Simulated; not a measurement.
# B7P8, PBE: a self-consistent calculation at fixed positions

Program: an electronic-structure code (development build), plane waves with its own PAW datasets. The cell is a crystal's, with a point defect. It was generated, and needn't be a real material.

## Input

Lengths are in Å, energies in eV and positions fractional. Keys for the starting density, mixing and convergence are left out.

```yaml
crystal:
  lattice:
    - [0.0, 4.57686123, 4.57686123]
    - [4.57686123, 0.0, 4.57686123]
    - [4.57686123, 4.57686123, 0.0]
  atoms:
    - { symbol: B, position: [0.0, 0.0, 0.5] }
    - { symbol: B, position: [0.0, 0.5, 0.0] }
    - { symbol: B, position: [0.0, 0.5, 0.5] }
    - { symbol: B, position: [0.5, 0.0, 0.0] }
    - { symbol: B, position: [0.5, 0.0, 0.5] }
    - { symbol: B, position: [0.5, 0.5, 0.0] }
    - { symbol: B, position: [0.5, 0.5, 0.5] }
    - { symbol: P, position: [0.122817311, 0.122817311, 0.122817311], spin: 0.5 }
    - { symbol: P, position: [0.122817311, 0.122817311, 0.631548067], spin: 0.5 }
    - { symbol: P, position: [0.122817311, 0.631548067, 0.122817311], spin: 0.5 }
    - { symbol: P, position: [0.125, 0.625, 0.625] }
    - { symbol: P, position: [0.631548067, 0.122817311, 0.122817311], spin: 0.5 }
    - { symbol: P, position: [0.625, 0.125, 0.625] }
    - { symbol: P, position: [0.625, 0.625, 0.125] }
    - { symbol: P, position: [0.625, 0.625, 0.625] }
kpoints:
  mp_grid: { grid: [4, 4, 4], shift: [0.0, 0.0, 0.0] }
magnetization:
  spin_polarized: true
scf:
  occupations: { method: fermi_dirac }
hamiltonian:
  pseudopotentials: { kind: paw }
  xc: pbe
basis:
  ecutwfc: 420
total_charge: -1
```

## Result

- Free energy: -7131.5469 eV per cell, -475.4365 eV per atom (its zero depends on the PAW datasets)
- Energy extrapolated to zero smearing: -7131.5029 eV per cell
- Valence electrons: 62
- k-points at the start of the run: 8
- Spin: collinear, with every site's spin moment under 0.01 μB

Electrons near each atom are the smooth valence density's integral over a sphere (radii in Å: B 1.15, P 1.39). The spheres may overlap, only waves up to 11 Å⁻¹ are summed, and the values aren't ionic charges.

| Atom | Electrons |
|---|---|
| B 1 | 3.22 |
| B 2 | 3.22 |
| B 3 | 3.22 |
| B 4 | 3.22 |
| B 5 | 3.22 |
| B 6 | 3.22 |
| B 7 | 3.26 |
| P 8 | 4.88 |
| P 9 | 4.88 |
| P 10 | 4.88 |
| P 11 | 5.18 |
| P 12 | 4.88 |
| P 13 | 5.18 |
| P 14 | 5.18 |
| P 15 | 5.18 |

Long-wave Fourier components of the smooth valence density, as its integral over the cell times exp(-iG·r), in electrons:

| h k l | d, Å | Re | Im |
|---|---|---|---|
| 0 0 1 | 5.285 | -1.98 | 0.12 |
| 0 1 0 | 5.285 | -1.98 | 0.12 |
| 1 0 0 | 5.285 | -1.98 | 0.12 |
| 1 1 1 | 5.285 | -1.98 | -0.12 |
| 0 1 1 | 4.577 | -1.77 | 0.00 |
| 1 0 1 | 4.577 | -1.77 | 0.00 |
| 1 1 0 | 4.577 | -1.77 | 0.00 |
| 1 2 1 | 3.236 | -1.44 | 0.00 |
| 2 1 1 | 3.236 | -1.44 | 0.00 |
| 0 1 -1 | 3.236 | -1.44 | 0.00 |
| 1 0 -1 | 3.236 | -1.44 | 0.00 |
| 1 1 2 | 3.236 | -1.44 | 0.00 |
| 1 -1 0 | 3.236 | -1.44 | 0.00 |
| 0 1 2 | 2.760 | -1.17 | 0.05 |

This state isn't known to be the ground state.
